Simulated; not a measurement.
# ZnO4C4H4, a composed functional: a self-consistent calculation at fixed positions

Program: an electronic-structure code (development build), plane waves with its own PAW datasets. The cell is strained, with displaced atoms. It was generated, and needn't be a real material.

## Input

Lengths are in Å, energies in eV and positions fractional. Keys for the starting density, mixing and convergence are left out.

```yaml
crystal:
  lattice:
    - [3.844605, 2.98634, 0.011447]
    - [3.845825, -2.987885, -0.001339]
    - [2.004831, -0.013073, -5.816879]
  atoms:
    - { symbol: Zn, position: [0.977215, 0.011687, 0.987653] }
    - { symbol: O, position: [0.810837, 0.210942, 0.740089] }
    - { symbol: O, position: [0.792253, 0.205622, 0.247354] }
    - { symbol: C, position: [0.405192, 0.410005, 0.585934] }
    - { symbol: C, position: [0.575994, 0.630394, 0.41195] }
    - { symbol: H, position: [0.237853, 0.518601, 0.68094] }
    - { symbol: H, position: [0.479288, 0.775751, 0.317593] }
    - { symbol: H, position: [0.312014, 0.317005, 0.487505] }
    - { symbol: H, position: [0.716075, 0.697201, 0.498574] }
    - { symbol: C, position: [0.539688, 0.181276, 0.753287] }
    - { symbol: C, position: [0.801178, 0.437744, 0.245379] }
    - { symbol: O, position: [0.382283, 0.020895, 0.903793] }
    - { symbol: O, position: [0.995956, 0.619062, 0.074121] }
kpoints:
  mp_grid: { grid: [4, 4, 3], shift: [0.0, 0.5, 0.5] }
magnetization:
  spin_polarized: false
scf:
  occupations: { method: fermi_dirac, width: 0.1397 }
  lower_state_search: "off"
hamiltonian:
  pseudopotentials: { kind: paw }
  xc: { exchange: { rpw86: 0.71, slater: 0.29 }, correlation: vwn5 }
basis:
  ecutwfc: 420
```

## Result

- Free energy: -6719.2198 eV per cell, -516.8631 eV per atom (its zero depends on the PAW datasets)
- Energy extrapolated to zero smearing: -6719.2198 eV per cell
- Valence electrons: 56
- k-points at the start of the run: 24
- Spin: not polarised

Electrons near each atom are the smooth valence density's integral over a sphere (radii in Å: Zn 1.40, O 0.95, C 1.06, H 0.66). The spheres may overlap, only waves up to 11 Å⁻¹ are summed, and the values aren't ionic charges.

| Atom | Electrons |
|---|---|
| Zn 1 | 12.26 |
| O 2 | 5.90 |
| O 3 | 6.17 |
| C 4 | 4.90 |
| C 5 | 4.75 |
| H 6 | 1.01 |
| H 7 | 1.15 |
| H 8 | 0.90 |
| H 9 | 0.85 |
| C 10 | 5.32 |
| C 11 | 5.40 |
| O 12 | 5.97 |
| O 13 | 5.76 |

Long-wave Fourier components of the smooth valence density, as its integral over the cell times exp(-iG·r), in electrons:

| h k l | d, Å | Re | Im |
|---|---|---|---|
| 0 0 1 | 5.819 | 11.7 | 1.40 |
| 1 0 0 | 4.619 | 6.05 | 10.3 |
| 0 1 0 | 4.614 | 6.31 | -10.2 |
| 0 1 1 | 4.052 | 21.1 | 9.02 |
| 1 0 1 | 4.039 | 22.1 | -6.63 |
| 1 1 1 | 3.665 | -3.48 | 0.94 |
| 1 1 0 | 3.637 | 11.6 | 0.52 |
| 1 0 -1 | 3.306 | 9.01 | 4.07 |
| 0 1 -1 | 3.296 | 8.10 | -5.64 |
| 1 -1 0 | 2.987 | -2.24 | -0.82 |
| 0 0 2 | 2.910 | 2.25 | 1.26 |
| 1 1 2 | 2.749 | 5.12 | 1.56 |
| 0 1 2 | 2.733 | 4.05 | 19.4 |
| 1 0 2 | 2.724 | 6.87 | -15.6 |

This state isn't known to be the ground state.
